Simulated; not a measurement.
# Rb3Cl6Sc, PBE: a self-consistent calculation at fixed positions

Program: an electronic-structure code (development build), plane waves with its own PAW datasets. The cell is strained, with displaced atoms. It was generated, and needn't be a real material.

## Input

Lengths are in Å, energies in eV and positions fractional. Keys for the starting density, mixing and convergence are left out.

```yaml
crystal:
  lattice:
    - [-0.031773, 5.147191, 5.367505]
    - [5.414709, -0.016994, 5.352726]
    - [5.420799, 5.138502, -0.023084]
  atoms:
    - { symbol: Rb, position: [0.269, 0.248245, 0.228059] }
    - { symbol: Rb, position: [0.776388, 0.747491, 0.765234] }
    - { symbol: Rb, position: [0.532384, 0.460239, 0.506521] }
    - { symbol: Cl, position: [0.212263, 0.779037, 0.757031] }
    - { symbol: Cl, position: [0.741378, 0.2194, 0.779616] }
    - { symbol: Cl, position: [0.77346, 0.214559, 0.254785] }
    - { symbol: Cl, position: [0.246687, 0.754214, 0.208293] }
    - { symbol: Cl, position: [0.800805, 0.775382, 0.219356] }
    - { symbol: Cl, position: [0.217099, 0.274073, 0.741093] }
    - { symbol: Sc, position: [0.006719, 0.996025, 0.004148] }
kpoints:
  mp_grid: { grid: [3, 3, 3], shift: [0.5, 0.0, 0.0] }
magnetization:
  spin_polarized: false
scf:
  occupations: { method: fermi_dirac }
  lower_state_search: "off"
hamiltonian:
  pseudopotentials: { kind: paw }
  xc: pbe
basis:
  ecutwfc: 420
```

## Result

- Free energy: -18433.7287 eV per cell, -1843.3729 eV per atom (its zero depends on the PAW datasets)
- Energy extrapolated to zero smearing: -18433.7287 eV per cell
- Valence electrons: 80
- k-points at the start of the run: 14
- Spin: not polarised

Electrons near each atom are the smooth valence density's integral over a sphere (radii in Å: Rb 1.40, Cl 1.28, Sc 1.40). The spheres may overlap, only waves up to 11 Å⁻¹ are summed, and the values aren't ionic charges.

| Atom | Electrons |
|---|---|
| Rb 1 | 7.42 |
| Rb 2 | 7.43 |
| Rb 3 | 7.66 |
| Cl 4 | 6.24 |
| Cl 5 | 6.32 |
| Cl 6 | 6.27 |
| Cl 7 | 6.30 |
| Cl 8 | 6.30 |
| Cl 9 | 6.25 |
| Sc 10 | 9.73 |

Long-wave Fourier components of the smooth valence density, as its integral over the cell times exp(-iG·r), in electrons:

| h k l | d, Å | Re | Im |
|---|---|---|---|
| 1 0 0 | 6.157 | 7.71 | 0.92 |
| 0 0 1 | 6.144 | 7.22 | 0.38 |
| 0 1 0 | 6.136 | 5.96 | -1.42 |
| 1 1 1 | 6.110 | 3.77 | -0.22 |
| 0 1 1 | 5.434 | 13.7 | 2.16 |
| 1 1 0 | 5.372 | 14.3 | 6.39 |
| 1 0 1 | 5.151 | 13.3 | -0.59 |
| 1 0 -1 | 3.833 | 14.5 | -1.90 |
| 1 2 1 | 3.807 | 14.2 | 4.23 |
| 1 -1 0 | 3.747 | 13.7 | -3.40 |
| 1 1 2 | 3.729 | 14.1 | -2.86 |
| 0 1 -1 | 3.721 | 14.3 | 4.49 |
| 2 1 1 | 3.715 | 14.4 | -4.19 |
| 1 -1 -1 | 3.267 | 1.63 | 1.27 |

This state isn't known to be the ground state.
